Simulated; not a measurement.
# Au2InLu, PBEsol with spin-orbit coupling: a self-consistent calculation at fixed positions

Program: an electronic-structure code (development build), plane waves with its own PAW datasets. The cell is strained, with displaced atoms. It was generated, and needn't be a real material.

## Input

Lengths are in Å, energies in eV and positions fractional. Keys for the starting density, mixing and convergence are left out.

```yaml
crystal:
  lattice:
    - [0.033279, 3.565575, 3.485305]
    - [3.42211, 0.051869, 3.466715]
    - [3.486868, 3.611743, -0.012889]
  atoms:
    - { symbol: Au, position: [0.163483, 0.30736, 0.296769] }
    - { symbol: Au, position: [0.731316, 0.749337, 0.74543] }
    - { symbol: In, position: [0.963405, 0.00623, 0.027369] }
    - { symbol: Lu, position: [0.529405, 0.540386, 0.433629] }
kpoints:
  mp_grid: { grid: [5, 5, 5], shift: [0.0, 0.0, 0.5] }
magnetization:
  noncollinear: true
  spin_orbit: true
scf:
  occupations: { method: fermi_dirac, width: 0.0209 }
hamiltonian:
  pseudopotentials: { kind: paw_fr }
  xc: pbesol
basis:
  ecutwfc: 420
```

## Result

- Free energy: -46245.2722 eV per cell, -11561.3180 eV per atom (its zero depends on the PAW datasets)
- Energy extrapolated to zero smearing: -46245.2707 eV per cell
- Valence electrons: 76
- k-points at the start of the run: 63
- Spin: spinor wavefunctions, with every site's spin moment under 0.01 μB

Electrons near each atom are the smooth valence density's integral over a sphere (radii in Å: Au 1.40, In 1.40, Lu 1.40). The spheres may overlap, only waves up to 11 Å⁻¹ are summed, and the values aren't ionic charges.

| Atom | Electrons |
|---|---|
| Au 1 | 17.93 |
| Au 2 | 17.87 |
| In 3 | 11.47 |
| Lu 4 | 22.95 |

Long-wave Fourier components of the smooth valence density, as its integral over the cell times exp(-iG·r), in electrons:

| h k l | d, Å | Re | Im |
|---|---|---|---|
| 0 0 1 | 4.081 | -13.5 | -9.08 |
| 1 1 1 | 4.060 | -6.71 | 0.68 |
| 1 0 0 | 4.010 | -4.59 | 7.78 |
| 0 1 0 | 3.981 | -14.9 | 5.51 |
| 1 0 1 | 3.562 | 0.71 | -0.44 |
| 1 1 0 | 3.482 | -0.88 | -10.3 |
| 0 1 1 | 3.437 | 3.04 | 8.80 |
| 1 1 2 | 2.509 | 38.7 | 2.82 |
| 2 1 1 | 2.492 | 38.8 | 5.05 |
| 0 1 -1 | 2.488 | 37.2 | -9.48 |
| 1 0 -1 | 2.457 | 33.7 | 1.81 |
| 1 -1 0 | 2.439 | 35.8 | 11.1 |
| 1 2 1 | 2.435 | 38.0 | -6.98 |
| 1 0 2 | 2.154 | -3.88 | -8.66 |

This state isn't known to be the ground state.
